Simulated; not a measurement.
# O3PbTi, LDA with spin-orbit coupling: a self-consistent calculation at fixed positions

Program: an electronic-structure code (development build), plane waves with its own PAW datasets. The cell is strained, with displaced atoms. It was generated, and needn't be a real material.

## Input

Lengths are in Å, energies in eV and positions fractional. Keys for the starting density, mixing and convergence are left out.

```yaml
crystal:
  lattice:
    - [3.90095881, -0.00206613, 0.01803048]
    - [-0.00206613, 3.93533268, 0.00501098]
    - [0.01909691, 0.00530736, 4.13896297]
  atoms:
    - { symbol: O, position: [0.49074028, 0.99664182, 0.62838972] }
    - { symbol: O, position: [0.00196613, 0.47182366, 0.61325529] }
    - { symbol: O, position: [0.51271129, 0.51155864, 0.15147475] }
    - { symbol: Pb, position: [0.00185566, 0.01798822, 0.98768085] }
    - { symbol: Ti, position: [0.49204181, 0.51597875, 0.50566627] }
kpoints:
  mp_grid: { grid: [5, 5, 4], shift: [0.0, 0.0, 0.0] }
magnetization:
  noncollinear: true
  spin_orbit: true
scf:
  occupations: { method: cold, width: 0.2789 }
hamiltonian:
  pseudopotentials: { kind: paw_fr }
  xc: lda
basis:
  ecutwfc: 420
```

## Result

- Free energy: -15757.8419 eV per cell, -3151.5684 eV per atom (its zero depends on the PAW datasets)
- Energy extrapolated to zero smearing: -15757.8419 eV per cell
- Valence electrons: 44
- k-points at the start of the run: 51
- Spin: spinor wavefunctions, with every site's spin moment under 0.01 μB

Electrons near each atom are the smooth valence density's integral over a sphere (radii in Å: O 0.95, Pb 1.40, Ti 1.40). The spheres may overlap, only waves up to 11 Å⁻¹ are summed, and the values aren't ionic charges.

| Atom | Electrons |
|---|---|
| O 1 | 5.66 |
| O 2 | 5.67 |
| O 3 | 6.03 |
| Pb 4 | 11.91 |
| Ti 5 | 13.30 |

Long-wave Fourier components of the smooth valence density, as the integral over the cell of the density times exp(-iG·r), in electrons:

| h k l | d, Å | Re | Im |
|---|---|---|---|
| 0 0 1 | 4.139 | -3.80 | 3.98 |
| 0 1 0 | 3.935 | -4.26 | -0.59 |
| 1 0 0 | 3.901 | -4.30 | -0.49 |
| 0 1 1 | 2.856 | 12.4 | 3.34 |
| 1 0 1 | 2.852 | 11.8 | 4.16 |
| 0 1 -1 | 2.848 | 11.0 | -4.88 |
| 1 0 -1 | 2.826 | 10.6 | -2.76 |
| 1 -1 0 | 2.772 | 9.36 | 2.34 |
| 1 1 0 | 2.769 | 9.35 | -2.86 |
| 1 1 1 | 2.310 | 7.07 | -7.31 |
| 1 -1 1 | 2.308 | 6.49 | -8.07 |
| 1 -1 -1 | 2.298 | 7.35 | 6.50 |
| 1 1 -1 | 2.293 | 6.58 | 7.18 |
| 0 0 2 | 2.069 | 8.69 | -8.98 |

This state isn't known to be the ground state.
